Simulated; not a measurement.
# Ba2Cl6Co2, PBEsol: a self-consistent calculation at fixed positions

Program: an electronic-structure code (development build), plane waves with its own PAW datasets. The cell is a slab in vacuum. It was generated, and needn't be a real material.

## Input

Lengths are in Å, energies in eV and positions fractional. Keys for the starting density, mixing and convergence are left out.

```yaml
crystal:
  lattice:
    - [6.9537, 0.0, 0.0]
    - [-3.459608, 5.983167, 0.0]
    - [0.0, 0.0, 21.41274719]
  atoms:
    - { symbol: Ba, position: [0.311141, 0.641363, 0.54568088] }
    - { symbol: Ba, position: [0.675016, 0.3392, 0.40499385] }
    - { symbol: Cl, position: [0.16296, 0.823787, 0.39728317] }
    - { symbol: Cl, position: [0.350208, 0.188457, 0.53284489] }
    - { symbol: Cl, position: [0.176777, 0.333061, 0.39695981] }
    - { symbol: Cl, position: [0.810579, 0.139506, 0.52830009] }
    - { symbol: Cl, position: [0.662015, 0.824987, 0.41074126] }
    - { symbol: Cl, position: [0.823229, 0.648092, 0.53268167] }
    - { symbol: Co, position: [0.954594, 0.98018, 0.60304019], spin: 3.0 }
    - { symbol: Co, position: [0.035971, 0.037243, 0.4545755], spin: 3.0 }
kpoints:
  mp_grid: { grid: [3, 3, 1], shift: [0.5, 0.5, 0.0] }
magnetization:
  spin_polarized: true
scf:
  occupations: { method: fermi_dirac }
hamiltonian:
  pseudopotentials: { kind: paw }
  xc: pbesol
efield:
  axis: 3
  dipole_correction: true
  amplitude: -0.199
basis:
  ecutwfc: 420
```

## Result

- Free energy: -28286.3796 eV per cell, -2828.6380 eV per atom (its zero depends on the PAW datasets)
- Energy extrapolated to zero smearing: -28286.2746 eV per cell
- Valence electrons: 96
- k-points at the start of the run: 5
- Spin: collinear
- Total spin moment of the cell: about 5.6 μB

Electrons near each atom are the smooth valence density's integral over a sphere (radii in Å: Ba 1.40, Cl 1.28, Co 1.39). The spheres may overlap, only waves up to 11 Å⁻¹ are summed, and the values aren't ionic charges. The spin moments are the program's own, from other spheres that don't overlap.

| Atom | Electrons | Spin moment, μB |
|---|---|---|
| Ba 1 | 7.23 | 0.01 |
| Ba 2 | 7.24 | 0.01 |
| Cl 3 | 6.19 | 0.05 |
| Cl 4 | 6.18 | 0.07 |
| Cl 5 | 6.26 | 0.06 |
| Cl 6 | 6.22 | 0.07 |
| Cl 7 | 6.19 | 0.06 |
| Cl 8 | 6.19 | 0.06 |
| Co 9 | 15.97 | 2.10 |
| Co 10 | 16.39 | 2.17 |

Long-wave Fourier components of the smooth valence density, as its integral over the cell times exp(-iG·r), in electrons:

| h k l | d, Å | Re | Im |
|---|---|---|---|
| 0 0 1 | 21.413 | -84.3 | -5.20 |
| 0 0 2 | 10.706 | 54.2 | 7.74 |
| 0 0 3 | 7.138 | -18.5 | -6.57 |
| 1 0 0 | 6.020 | 28.3 | 1.35 |
| 1 -1 0 | 6.005 | 30.2 | 2.59 |
| 0 1 0 | 5.983 | 27.3 | -1.93 |
| 1 0 1 | 5.795 | -27.6 | 3.13 |
| 1 0 -1 | 5.795 | -21.2 | -5.23 |
| 1 -1 1 | 5.782 | -28.9 | 2.69 |
| 1 -1 -1 | 5.782 | -24.0 | -7.06 |
| 0 1 1 | 5.762 | -26.7 | 7.17 |
| 0 1 -1 | 5.762 | -21.0 | -2.84 |
| 0 0 4 | 5.353 | -9.95 | 2.88 |
| 1 0 2 | 5.247 | 19.3 | -5.07 |

This state isn't known to be the ground state.
